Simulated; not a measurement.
# O6Cr2, a composed functional: a self-consistent calculation at fixed positions

Program: an electronic-structure code (development build), plane waves with its own PAW datasets. The cell is strained, with displaced atoms. It was generated, and needn't be a real material.

## Input

Lengths are in Å, energies in eV and positions fractional. Keys for the starting density, mixing and convergence are left out.

```yaml
crystal:
  lattice:
    - [2.32134329, 4.02952051, 0.01357371]
    - [2.49528191, -4.12686678, -0.01714279]
    - [0.00428007, -0.02061527, -5.83202581]
  atoms:
    - { symbol: O, position: [0.12123004, 0.43937866, 0.76422886] }
    - { symbol: O, position: [0.44245932, 0.1172446, 0.25311743] }
    - { symbol: Cr, position: [0.89964701, 0.08525974, 0.75538762], spin: 3.0 }
    - { symbol: Cr, position: [0.08078865, 0.89185254, 0.22570984], spin: 3.0 }
    - { symbol: O, position: [0.87118285, 0.85902182, 0.00740524] }
    - { symbol: O, position: [0.88455539, 0.88400574, 0.49044179] }
    - { symbol: O, position: [0.65479881, 0.21202957, 0.73653756] }
    - { symbol: O, position: [0.19340401, 0.649485, 0.22822459] }
kpoints:
  mp_grid: { grid: [5, 4, 3], shift: [0.0, 0.5, 0.5] }
magnetization:
  spin_polarized: true
scf:
  occupations: { method: fermi_dirac }
hamiltonian:
  pseudopotentials: { kind: paw }
  xc: { exchange: r2scan, correlation: pbe }
basis:
  ecutwfc: 500
```

## Result

- Free energy: -10168.4049 eV per cell, -1271.0506 eV per atom (its zero depends on the PAW datasets)
- Energy extrapolated to zero smearing: -10168.4045 eV per cell
- Valence electrons: 64
- k-points at the start of the run: 30
- Spin: collinear, with every site's spin moment under 0.01 μB

Electrons near each atom are the smooth valence density's integral over a sphere (radii in Å: O 0.95, Cr 1.40). The spheres may overlap, only waves up to 11 Å⁻¹ are summed, and the values aren't ionic charges.

| Atom | Electrons |
|---|---|
| O 1 | 5.82 |
| O 2 | 5.85 |
| Cr 3 | 16.82 |
| Cr 4 | 18.06 |
| O 5 | 5.98 |
| O 6 | 5.73 |
| O 7 | 5.78 |
| O 8 | 5.88 |

Long-wave Fourier components of the smooth valence density, as its integral over the cell times exp(-iG·r), in electrons:

| h k l | d, Å | Re | Im |
|---|---|---|---|
| 0 0 1 | 5.832 | 2.85 | -0.55 |
| 0 1 0 | 4.222 | 22.1 | 2.55 |
| 1 -1 0 | 4.075 | 4.30 | -0.86 |
| 1 0 0 | 4.071 | 23.1 | 2.31 |
| 0 1 1 | 3.428 | 18.4 | -1.41 |
| 0 1 -1 | 3.412 | -18.6 | 5.59 |
| 1 -1 -1 | 3.352 | 23.7 | -0.69 |
| 1 0 -1 | 3.342 | 18.9 | -4.04 |
| 1 0 1 | 3.334 | -14.6 | 1.19 |
| 1 -1 1 | 3.329 | -23.1 | -0.62 |
| 0 0 2 | 2.916 | -25.8 | -2.97 |
| 1 -2 0 | 2.409 | 5.94 | -13.9 |
| 1 1 0 | 2.407 | 13.1 | 18.1 |
| 0 1 2 | 2.405 | -3.10 | 7.97 |

This state isn't known to be the ground state.
